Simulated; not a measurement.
# Zn2Cr4S8B, r2SCAN: a self-consistent calculation at fixed positions

Program: an electronic-structure code (development build), plane waves with its own PAW datasets. The cell is a crystal's, with a point defect. It was generated, and needn't be a real material.

## Input

Lengths are in Å, energies in eV and positions fractional. Keys for the starting density, mixing and convergence are left out.

```yaml
crystal:
  lattice:
    - [0.06453, 4.922119, 4.817768]
    - [5.275619, -0.101544, 4.983843]
    - [5.297674, 5.11025, -0.1236]
  atoms:
    - { symbol: Zn, position: [0.018692, 0.963195, 0.976872] }
    - { symbol: Zn, position: [0.245989, 0.257519, 0.260189] }
    - { symbol: Cr, position: [0.61048, 0.59569, 0.632141] }
    - { symbol: Cr, position: [0.120489, 0.6037, 0.642587] }
    - { symbol: Cr, position: [0.631228, 0.614591, 0.104013] }
    - { symbol: Cr, position: [0.608787, 0.10095, 0.644088] }
    - { symbol: S, position: [0.373038, 0.373098, 0.385677] }
    - { symbol: S, position: [0.387264, 0.885137, 0.858869] }
    - { symbol: S, position: [0.342164, 0.379979, 0.873824] }
    - { symbol: S, position: [0.846034, 0.473291, 0.82122] }
    - { symbol: S, position: [0.890524, 0.393519, 0.354471] }
    - { symbol: S, position: [0.865082, 0.880631, 0.855615] }
    - { symbol: S, position: [0.386318, 0.840479, 0.409683] }
    - { symbol: S, position: [0.895932, 0.875267, 0.391529] }
    - { symbol: B, position: [0.246605, 0.604856, 0.042061] }
kpoints:
  mp_grid: { grid: [3, 3, 3], shift: [0.5, 0.0, 0.5] }
magnetization:
  spin_polarized: false
scf:
  occupations: { method: gaussian, width: 0.0293 }
  lower_state_search: "off"
hamiltonian:
  pseudopotentials: { kind: paw }
  xc: r2scan
basis:
  ecutwfc: 500
```

## Result

- Free energy: -27583.2452 eV per cell, -1838.8830 eV per atom (its zero depends on the PAW datasets)
- Energy extrapolated to zero smearing: -27583.2406 eV per cell
- Valence electrons: 131
- k-points at the start of the run: 14
- Spin: not polarised

Electrons near each atom are the smooth valence density's integral over a sphere (radii in Å: Zn 1.40, Cr 1.40, S 1.32, B 1.15). The spheres may overlap, only waves up to 11 Å⁻¹ are summed, and the values aren't ionic charges.

| Atom | Electrons |
|---|---|
| Zn 1 | 11.73 |
| Zn 2 | 11.98 |
| Cr 3 | 13.39 |
| Cr 4 | 13.68 |
| Cr 5 | 13.18 |
| Cr 6 | 13.30 |
| S 7 | 5.46 |
| S 8 | 5.67 |
| S 9 | 5.50 |
| S 10 | 5.71 |
| S 11 | 5.48 |
| S 12 | 5.53 |
| S 13 | 5.36 |
| S 14 | 5.27 |
| B 15 | 2.44 |

Long-wave Fourier components of the smooth valence density, as its integral over the cell times exp(-iG·r), in electrons:

| h k l | d, Å | Re | Im |
|---|---|---|---|
| 0 0 1 | 6.009 | -4.77 | 13.9 |
| 0 1 0 | 5.977 | -13.6 | 12.1 |
| 1 1 1 | 5.807 | -5.42 | -5.60 |
| 1 0 0 | 5.712 | -7.14 | 1.89 |
| 0 1 1 | 5.254 | -5.04 | 6.77 |
| 1 0 1 | 5.060 | -1.68 | -2.12 |
| 1 1 0 | 4.956 | -3.40 | 3.50 |
| 1 1 2 | 3.676 | 19.8 | -2.38 |
| 0 1 -1 | 3.648 | 18.2 | 3.87 |
| 1 2 1 | 3.622 | 17.0 | 0.36 |
| 1 -1 0 | 3.614 | 17.5 | -2.51 |
| 1 0 -1 | 3.589 | 18.4 | 1.78 |
| 2 1 1 | 3.443 | 18.6 | -0.64 |
| 0 1 2 | 3.164 | 19.4 | 30.4 |

This state isn't known to be the ground state.
